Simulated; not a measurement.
# Sr2CuF2Cl2, PBE with spin-orbit coupling: a self-consistent calculation at fixed positions

Program: an electronic-structure code (development build), plane waves with its own PAW datasets. The cell is a known structure type with other elements put in, then strained and with its atoms displaced. It was generated, and needn't be a real material.

## Input

Lengths are in Å, energies in eV and positions fractional. Keys for the starting density, mixing and convergence are left out.

```yaml
crystal:
  lattice:
    - [0.004045, 4.172364, -0.024849]
    - [4.079224, 0.004045, 0.007671]
    - [2.026565, 2.137021, -7.999248]
  atoms:
    - { symbol: Sr, position: [0.385243, 0.382027, 0.197591] }
    - { symbol: Sr, position: [0.604422, 0.574093, 0.800284] }
    - { symbol: Cu, position: [0.017424, 0.998542, 0.019838], spin: 1, spin_axis: [0.23774, 0.2507, -0.93842] }
    - { symbol: F, position: [0.532968, 0.051443, 0.98181] }
    - { symbol: F, position: [0.99639, 0.504104, 0.000607] }
    - { symbol: Cl, position: [0.178381, 0.172625, 0.637725] }
    - { symbol: Cl, position: [0.824957, 0.876999, 0.372963] }
kpoints:
  mp_grid: { grid: [5, 5, 3], shift: [0.0, 0.5, 0.0] }
magnetization:
  noncollinear: true
  spin_orbit: true
scf:
  occupations: { method: fermi_dirac }
hamiltonian:
  pseudopotentials: { kind: paw_fr }
  xc: pbe
basis:
  ecutwfc: 420
```

## Result

- Free energy: -17498.7639 eV per cell, -2499.8234 eV per atom (its zero depends on the PAW datasets)
- Energy extrapolated to zero smearing: -17498.7352 eV per cell
- Valence electrons: 67
- k-points at the start of the run: 75
- Spin: spinor wavefunctions, with every site's spin moment under 0.01 μB

Electrons near each atom are the smooth valence density's integral over a sphere (radii in Å: Sr 1.40, Cu 1.40, F 0.96, Cl 1.28). The spheres may overlap, only waves up to 11 Å⁻¹ are summed, and the values aren't ionic charges.

| Atom | Electrons |
|---|---|
| Sr 1 | 8.05 |
| Sr 2 | 8.04 |
| Cu 3 | 18.72 |
| F 4 | 6.76 |
| F 5 | 6.74 |
| Cl 6 | 6.21 |
| Cl 7 | 6.21 |

Long-wave Fourier components of the smooth valence density, as its integral over the cell times exp(-iG·r), in electrons:

| h k l | d, Å | Re | Im |
|---|---|---|---|
| 0 0 1 | 7.990 | 28.4 | -1.21 |
| 1 0 1 | 4.049 | 9.03 | -3.70 |
| 1 0 0 | 4.025 | 11.2 | -0.76 |
| 0 0 2 | 3.995 | 17.2 | -2.78 |
| 0 1 0 | 3.956 | 11.8 | -3.90 |
| 0 1 1 | 3.949 | 8.24 | -4.71 |
| 1 0 2 | 3.304 | 9.11 | -4.71 |
| 1 0 -1 | 3.265 | 11.4 | 2.09 |
| 0 1 -1 | 3.245 | 9.42 | 1.10 |
| 0 1 2 | 3.233 | 11.3 | -1.99 |
| 1 1 1 | 2.920 | 19.0 | -0.75 |
| 1 -1 0 | 2.914 | 19.1 | -2.60 |
| 1 1 2 | 2.747 | 0.93 | -1.43 |
| 1 -1 1 | 2.747 | 3.44 | -5.52 |

This state isn't known to be the ground state.
